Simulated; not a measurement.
# Si2Ru2Er, a composed functional: a self-consistent calculation at fixed positions

Program: an electronic-structure code (development build), plane waves with its own PAW datasets. The cell is strained, with displaced atoms. It was generated, and needn't be a real material.

## Input

Lengths are in Å, energies in eV and positions fractional. Keys for the starting density, mixing and convergence are left out.

```yaml
crystal:
  lattice:
    - [0.000519, 4.003382, -0.021482]
    - [4.060533, 0.000519, 0.014032]
    - [2.013425, 2.028131, -4.8595]
  atoms:
    - { symbol: Si, position: [0.408259, 0.350979, 0.257006] }
    - { symbol: Si, position: [0.707869, 0.686561, 0.732199] }
    - { symbol: Ru, position: [0.69657, 0.332397, 0.501821] }
    - { symbol: Ru, position: [0.26855, 0.744362, 0.537108] }
    - { symbol: Er, position: [0.006474, 0.977234, 0.975964] }
kpoints:
  mp_grid: { grid: [5, 5, 4], shift: [0.0, 0.5, 0.0] }
magnetization:
  spin_polarized: false
scf:
  occupations: { method: fermi_dirac }
  lower_state_search: "off"
hamiltonian:
  pseudopotentials: { kind: paw }
  xc: { exchange: b88, correlation: pbe }
basis:
  ecutwfc: 420
```

## Result

- Free energy: -25187.3172 eV per cell, -5037.4634 eV per atom (its zero depends on the PAW datasets)
- Energy extrapolated to zero smearing: -25187.0276 eV per cell
- Valence electrons: 62
- k-points at the start of the run: 51
- Spin: not polarised

Electrons near each atom are the smooth valence density's integral over a sphere (radii in Å: Si 1.40, Ru 1.40, Er 1.40). The spheres may overlap, only waves up to 11 Å⁻¹ are summed, and the values aren't ionic charges.

| Atom | Electrons |
|---|---|
| Si 1 | 4.16 |
| Si 2 | 4.53 |
| Ru 3 | 15.81 |
| Ru 4 | 15.86 |
| Er 5 | 20.14 |

Long-wave Fourier components of the smooth valence density, as its integral over the cell times exp(-iG·r), in electrons:

| h k l | d, Å | Re | Im |
|---|---|---|---|
| 0 0 1 | 4.856 | -8.12 | 5.95 |
| 0 1 0 | 3.756 | 8.47 | 4.12 |
| 0 1 1 | 3.737 | 16.3 | 3.72 |
| 1 0 1 | 3.715 | 21.4 | 2.63 |
| 1 0 0 | 3.687 | 9.40 | -0.46 |
| 1 1 1 | 2.851 | -2.74 | 7.35 |
| 1 -1 0 | 2.850 | 0.46 | -8.75 |
| 0 1 -1 | 2.540 | 20.1 | -0.99 |
| 1 0 2 | 2.530 | 6.24 | 3.93 |
| 0 1 2 | 2.523 | 11.5 | 5.87 |
| 1 0 -1 | 2.504 | 15.2 | -2.39 |
| 1 -1 1 | 2.472 | 24.9 | 2.66 |
| 1 1 2 | 2.462 | 26.0 | -0.78 |
| 1 1 0 | 2.456 | 27.6 | -0.52 |

This state isn't known to be the ground state.
